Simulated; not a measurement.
# NdS2Rb, PBE with spin-orbit coupling: a self-consistent calculation at fixed positions

Program: an electronic-structure code (development build), plane waves with its own PAW datasets. The cell matches entry 4030793 of the Crystallography Open Database, at 1.043 times its volume per atom.

## Input

Lengths are in Å, energies in eV and positions fractional. Keys for the starting density, mixing and convergence are left out.

```yaml
crystal:
  lattice:
    - [2.126664, 3.68349, 0.0]
    - [-2.126664, 3.68349, 0.0]
    - [-2.126664, 1.227827, 7.739283]
  atoms:
    - { symbol: Nd, position: [0.5, 0.0, 0.5], spin: 3, spin_axis: [-0.26192, 0.15122, 0.95317] }
    - { symbol: S, position: [0.2327, 0.5346, 0.6981] }
    - { symbol: S, position: [0.7673, 0.4654, 0.3019] }
    - { symbol: Rb, position: [0.0, 0.0, 0.0] }
kpoints:
  mp_grid: { grid: [5, 5, 3], shift: [0.0, 0.5, 0.0] }
magnetization:
  noncollinear: true
  spin_orbit: true
scf:
  occupations: { method: fermi_dirac }
hamiltonian:
  pseudopotentials: { kind: paw_fr }
  xc: pbe
basis:
  ecutwfc: 420
```

## Result

- Free energy: -12417.4581 eV per cell, -3104.3645 eV per atom (its zero depends on the PAW datasets)
- Energy extrapolated to zero smearing: -12417.4380 eV per cell
- Valence electrons: 35
- k-points at the start of the run: 38
- Spin: spinor wavefunctions
- Total spin moment of the cell: about (-2.5, 1.4, -0.4) μB

Electrons near each atom are the smooth valence density's integral over a sphere (radii in Å: Nd 1.40, S 1.32, Rb 1.40). The spheres may overlap, only waves up to 11 Å⁻¹ are summed, and the values aren't ionic charges. The spin moments are the program's own, under a smooth weight round each atom that overlaps its neighbours', so an atom can show some of a neighbour's spin and they needn't add up to the total.

| Atom | Electrons | Spin moment (x, y, z), μB |
|---|---|---|
| Nd 1 | 11.43 | -2.39, 1.37, -0.38 |
| S 2 | 5.33 | 0.04, -0.02, 0.01 |
| S 3 | 5.33 | 0.04, -0.02, 0.01 |
| Rb 4 | 7.47 | 0.00, 0.00, 0.00 |

Long-wave Fourier components of the smooth valence density, as its integral over the cell times exp(-iG·r), in electrons:

| h k l | d, Å | Re | Im |
|---|---|---|---|
| 0 0 1 | 7.739 | -7.88 | 0.00 |
| 0 0 2 | 3.870 | 7.82 | 0.00 |
| 1 1 0 | 3.638 | -2.05 | 0.00 |
| 1 0 0 | 3.638 | -2.05 | 0.00 |
| 0 1 1 | 3.638 | -2.05 | 0.00 |
| 1 0 -1 | 3.511 | 6.09 | 0.00 |
| 0 1 0 | 3.511 | 6.10 | 0.00 |
| 1 1 1 | 3.511 | 6.09 | 0.00 |
| 1 1 -1 | 3.110 | 16.4 | 0.00 |
| 0 1 2 | 3.110 | 16.4 | 0.00 |
| 1 0 1 | 3.110 | 16.4 | 0.00 |
| 0 1 -1 | 2.886 | 0.29 | 0.00 |
| 1 0 -2 | 2.886 | 0.29 | 0.00 |
| 1 1 2 | 2.886 | 0.29 | 0.00 |

This state isn't known to be the ground state. An open f shell has many self-consistent states, and a run often ends in a higher one.
